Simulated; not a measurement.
# Fe2Cl2O2, a composed functional: a self-consistent calculation at fixed positions

Program: an electronic-structure code (development build), plane waves with its own PAW datasets. The cell is a known structure type with other elements put in, at an estimated volume. It was generated, and needn't be a real material.

## Input

Lengths are in Å, energies in eV and positions fractional. Keys for the starting density, mixing and convergence are left out.

```yaml
crystal:
  lattice:
    - [3.758432, 0.0, 0.0]
    - [0.0, 3.351847, 0.0]
    - [0.0, 0.0, 7.963115]
  atoms:
    - { symbol: Fe, position: [0.0, 0.5, 0.122], spin: 4.0 }
    - { symbol: Fe, position: [0.5, 0.0, 0.878], spin: -4.0 }
    - { symbol: Cl, position: [0.0, 0.0, 0.32] }
    - { symbol: Cl, position: [0.5, 0.5, 0.68] }
    - { symbol: O, position: [0.0, 0.0, 0.935] }
    - { symbol: O, position: [0.5, 0.5, 0.065] }
kpoints:
  mp_grid: { grid: [5, 5, 3], shift: [0, 0, 0] }
magnetization:
  spin_polarized: true
scf:
  occupations: { method: fermi_dirac }
hamiltonian:
  pseudopotentials: { kind: paw }
  xc: { preset: r2scan0, exx: 0.069 }
basis:
  ecutwfc: 500
```

## Result

- Free energy: -12277.6760 eV per cell, -2046.2793 eV per atom (its zero depends on the PAW datasets)
- Energy extrapolated to zero smearing: -12277.6759 eV per cell
- Valence electrons: 58
- k-points at the start of the run: 18
- Spin: collinear
- Total spin moment of the cell: about 0.0 μB

Electrons near each atom are the smooth valence density's integral over a sphere (radii in Å: Fe 1.40, Cl 1.28, O 0.95). The spheres may overlap, only waves up to 11 Å⁻¹ are summed, and the values aren't ionic charges. The spin moments are the program's own, from other spheres that don't overlap.

| Atom | Electrons | Spin moment, μB |
|---|---|---|
| Fe 1 | 15.57 | 3.87 |
| Fe 2 | 15.57 | -3.87 |
| Cl 3 | 6.30 | 0.20 |
| Cl 4 | 6.30 | -0.20 |
| O 5 | 5.74 | -0.09 |
| O 6 | 5.74 | 0.09 |

Long-wave Fourier components of the smooth valence density, as its integral over the cell times exp(-iG·r), in electrons:

| h k l | d, Å | Re | Im |
|---|---|---|---|
| 0 0 1 | 7.963 | 26.7 | 0.00 |
| 0 0 2 | 3.982 | 1.91 | 0.00 |
| 1 0 1 | 3.399 | 0.00 | -19.9 |
| 1 0 -1 | 3.399 | 0.00 | 19.9 |
| 0 1 1 | 3.089 | 0.00 | 12.6 |
| 0 1 -1 | 3.089 | 0.00 | -12.6 |
| 1 0 2 | 2.733 | 0.00 | -10.4 |
| 1 0 -2 | 2.733 | 0.00 | 10.4 |
| 0 0 3 | 2.654 | -5.52 | 0.00 |
| 0 1 2 | 2.564 | 0.00 | 30.3 |
| 0 1 -2 | 2.564 | 0.00 | -30.3 |
| 1 1 0 | 2.502 | -6.95 | 0.00 |
| 1 -1 0 | 2.502 | -6.95 | 0.00 |
| 1 1 1 | 2.387 | -8.92 | 0.00 |

This state isn't known to be the ground state. A hybrid can settle in a wrong state on a partly filled d or f shell, so these values are doubtful.
